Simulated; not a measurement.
# V2F, PBE: a self-consistent calculation at fixed positions

Program: an electronic-structure code (development build), plane waves with its own PAW datasets. The cell is a known structure type with other elements put in, at an estimated volume. It was generated, and needn't be a real material.

## Input

Lengths are in Å, energies in eV and positions fractional. Keys for the starting density, mixing and convergence are left out.

```yaml
crystal:
  lattice:
    - [0.0, 2.76854951, 2.76854951]
    - [2.76854951, 0.0, 2.76854951]
    - [2.76854951, 2.76854951, 0.0]
  atoms:
    - { symbol: V, position: [0.25, 0.25, 0.25], spin: 2, spin_axis: [1.0, 0.0, 0.0] }
    - { symbol: V, position: [0.75, 0.75, 0.75], spin: 2, spin_axis: [1.0, 0.0, 0.0] }
    - { symbol: F, position: [0.0, 0.0, 0.0] }
kpoints:
  mp_grid: { grid: [6, 6, 6], shift: [0.0, 0.0, 0.0] }
magnetization:
  noncollinear: true
  spin_orbit: false
  spin_spiral: { q: [0.5, 0.0, 0.0] }
scf:
  occupations: { method: fermi_dirac, width: 0.0499 }
hamiltonian:
  pseudopotentials: { kind: paw }
  xc: pbe
basis:
  ecutwfc: 420
```

## Result

- Free energy: -6629.2590 eV per cell, -2209.7530 eV per atom (its zero depends on the PAW datasets)
- Energy extrapolated to zero smearing: -6629.2388 eV per cell
- Valence electrons: 33
- k-points at the start of the run: 32
- Spin: spinor wavefunctions

Electrons near each atom are the smooth valence density's integral over a sphere (radii in Å: V 1.40, F 0.96). The spheres may overlap, only waves up to 11 Å⁻¹ are summed, and the values aren't ionic charges. The spin moments are the program's own, under a smooth weight round each atom that overlaps its neighbours', so an atom can show some of a neighbour's spin and they needn't add up to the total. Each is in the spiral's frame at its atom.

| Atom | Electrons | Spin moment (x, y, z), μB |
|---|---|---|
| V 1 | 11.98 | 1.26, 1.23, 0.00 |
| V 2 | 11.98 | 1.24, -1.25, 0.00 |
| F 3 | 6.69 | 0.00, 0.00, 0.00 |

Long-wave Fourier components of the smooth valence density, as its integral over the cell times exp(-iG·r), in electrons:

| h k l | d, Å | Re | Im |
|---|---|---|---|
| 0 0 1 | 3.197 | 5.39 | 0.00 |
| 0 1 0 | 3.197 | 5.39 | 0.00 |
| 1 0 0 | 3.197 | 5.48 | 0.00 |
| 1 1 1 | 3.197 | 5.39 | 0.00 |
| 0 1 1 | 2.768 | -10.6 | 0.00 |
| 1 0 1 | 2.768 | -10.6 | 0.00 |
| 1 1 0 | 2.768 | -10.6 | 0.00 |
| 1 2 1 | 1.958 | 15.2 | 0.00 |
| 2 1 1 | 1.958 | 15.1 | 0.00 |
| 0 1 -1 | 1.958 | 15.2 | 0.00 |
| 1 0 -1 | 1.958 | 15.1 | 0.00 |
| 1 1 2 | 1.958 | 15.2 | 0.00 |
| 1 -1 0 | 1.958 | 15.1 | 0.00 |
| 0 1 2 | 1.669 | 3.14 | 0.00 |

This state isn't known to be the ground state.
